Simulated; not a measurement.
# Co2Cl4, r2SCAN: a self-consistent calculation at fixed positions

Program: an electronic-structure code (development build), plane waves with its own PAW datasets. The cell is a known structure type with other elements put in, at an estimated volume. It was generated, and needn't be a real material.

## Input

Lengths are in Å, energies in eV and positions fractional. Keys for the starting density, mixing and convergence are left out.

```yaml
crystal:
  lattice:
    - [5.7455065, 0.0, 0.0]
    - [0.0, 5.7455065, 0.0]
    - [0.0, 0.0, 3.77681833]
  atoms:
    - { symbol: Co, position: [0.0, 0.0, 0.0], spin: 3.0 }
    - { symbol: Co, position: [0.5, 0.5, 0.5], spin: -3.0 }
    - { symbol: Cl, position: [0.304, 0.304, 0.0] }
    - { symbol: Cl, position: [0.696, 0.696, 0.0] }
    - { symbol: Cl, position: [0.804, 0.196, 0.5] }
    - { symbol: Cl, position: [0.196, 0.804, 0.5] }
kpoints:
  mp_grid: { grid: [3, 3, 5], shift: [0.5, 0.5, 0.0] }
magnetization:
  spin_polarized: true
scf:
  occupations: { method: fermi_dirac }
hamiltonian:
  pseudopotentials: { kind: paw }
  xc: r2scan
basis:
  ecutwfc: 500
```

## Result

- Free energy: -14603.0099 eV per cell, -2433.8350 eV per atom (its zero depends on the PAW datasets)
- Energy extrapolated to zero smearing: -14603.0096 eV per cell
- Valence electrons: 62
- k-points at the start of the run: 12
- Spin: collinear
- Total spin moment of the cell: about 0.0 μB

Electrons near each atom are the smooth valence density's integral over a sphere (radii in Å: Co 1.39, Cl 1.28). The spheres may overlap, only waves up to 11 Å⁻¹ are summed, and the values aren't ionic charges. The spin moments are the program's own, from other spheres that don't overlap.

| Atom | Electrons | Spin moment, μB |
|---|---|---|
| Co 1 | 15.99 | 2.60 |
| Co 2 | 15.99 | -2.60 |
| Cl 3 | 6.27 | -0.03 |
| Cl 4 | 6.27 | -0.03 |
| Cl 5 | 6.27 | 0.03 |
| Cl 6 | 6.27 | 0.03 |

Long-wave Fourier components of the smooth valence density, as its integral over the cell times exp(-iG·r), in electrons:

| h k l | d, Å | Re | Im |
|---|---|---|---|
| 1 1 0 | 4.063 | 30.0 | 0.00 |
| 1 -1 0 | 4.063 | 30.0 | 0.00 |
| 0 1 1 | 3.156 | 20.4 | 0.00 |
| 0 1 -1 | 3.156 | 20.4 | 0.00 |
| 1 0 1 | 3.156 | 20.4 | 0.00 |
| 1 0 -1 | 3.156 | 20.4 | 0.00 |
| 0 2 0 | 2.873 | 14.2 | 0.00 |
| 2 0 0 | 2.873 | 14.2 | 0.00 |
| 1 1 1 | 2.766 | -11.0 | 0.00 |
| 1 1 -1 | 2.766 | -11.0 | 0.00 |
| 1 -1 1 | 2.766 | 11.0 | 0.00 |
| 1 -1 -1 | 2.766 | 11.0 | 0.00 |
| 1 2 0 | 2.570 | 6.44 | 0.00 |
| 1 -2 0 | 2.570 | -6.44 | 0.00 |

This state isn't known to be the ground state.
